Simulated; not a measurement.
# Ba2Cr2O6, r2SCAN: a self-consistent calculation at fixed positions

Program: an electronic-structure code (development build), plane waves with its own PAW datasets. The cell is a known structure type with other elements put in, at an estimated volume. It was generated, and needn't be a real material.

## Input

Lengths are in Å, energies in eV and positions fractional. Keys for the starting density, mixing and convergence are left out.

```yaml
crystal:
  lattice:
    - [4.02949659, 4.01868137, 0.0]
    - [4.00788642, -4.01868137, 0.0]
    - [0.01080508, 0.01077468, 4.0186611]
  atoms:
    - { symbol: Ba, position: [0.0, 0.0, 0.0] }
    - { symbol: Ba, position: [0.5, 0.5, 0.0] }
    - { symbol: Cr, position: [0.4864, 0.0, 0.4864] }
    - { symbol: Cr, position: [0.9864, 0.5, 0.4864] }
    - { symbol: O, position: [0.0093, 0.5, 0.0181] }
    - { symbol: O, position: [0.5093, 0.0, 0.0181] }
    - { symbol: O, position: [0.2637, 0.7544, 0.5093] }
    - { symbol: O, position: [0.7637, 0.2544, 0.5093] }
    - { symbol: O, position: [0.2637, 0.2456, 0.5093] }
    - { symbol: O, position: [0.7637, 0.7456, 0.5093] }
kpoints:
  mp_grid: { grid: [3, 3, 5], shift: [0.5, 0.0, 0.0] }
magnetization:
  spin_polarized: true
scf:
  occupations: { method: fermi_dirac }
hamiltonian:
  pseudopotentials: { kind: paw }
  xc: r2scan
basis:
  ecutwfc: 500
```

## Result

- Free energy: -22115.8582 eV per cell, -2211.5858 eV per atom (its zero depends on the PAW datasets)
- Energy extrapolated to zero smearing: -22115.7515 eV per cell
- Valence electrons: 84
- k-points at the start of the run: 16
- Spin: collinear
- Total spin moment of the cell: about 4.0 μB

Electrons near each atom are the smooth valence density's integral over a sphere (radii in Å: Ba 1.40, Cr 1.40, O 0.95). The spheres may overlap, only waves up to 11 Å⁻¹ are summed, and the values aren't ionic charges. The spin moments are the program's own, from other spheres that don't overlap.

| Atom | Electrons | Spin moment, μB |
|---|---|---|
| Ba 1 | 7.41 | -0.01 |
| Ba 2 | 7.41 | -0.01 |
| Cr 3 | 13.99 | 1.79 |
| Cr 4 | 13.99 | 1.79 |
| O 5 | 5.69 | -0.05 |
| O 6 | 5.69 | -0.05 |
| O 7 | 5.69 | -0.05 |
| O 8 | 5.69 | -0.05 |
| O 9 | 5.69 | -0.05 |
| O 10 | 5.69 | -0.05 |

Long-wave Fourier components of the smooth valence density, as the integral over the cell of the density times exp(-iG·r), in electrons:

| h k l | d, Å | Re | Im |
|---|---|---|---|
| 1 -1 0 | 4.019 | -21.2 | -1.83 |
| 1 1 0 | 4.019 | -21.2 | -1.83 |
| 0 0 1 | 4.019 | -21.2 | -1.83 |
| 2 0 0 | 2.845 | 15.1 | 5.09 |
| 1 -1 1 | 2.845 | 15.1 | 5.09 |
| 1 1 1 | 2.845 | 15.1 | 5.09 |
| 0 2 0 | 2.838 | 15.1 | 0.00 |
| 1 -1 -1 | 2.838 | 15.1 | 0.00 |
| 1 1 -1 | 2.838 | 15.1 | 0.00 |
| 2 0 1 | 2.326 | 10.3 | -9.03 |
| 2 0 -1 | 2.318 | 10.2 | -3.03 |
| 0 2 1 | 2.318 | 10.2 | -3.03 |
| 0 2 -1 | 2.318 | 10.2 | 3.03 |
| 2 -2 0 | 2.009 | 32.9 | -0.58 |

This state isn't known to be the ground state.
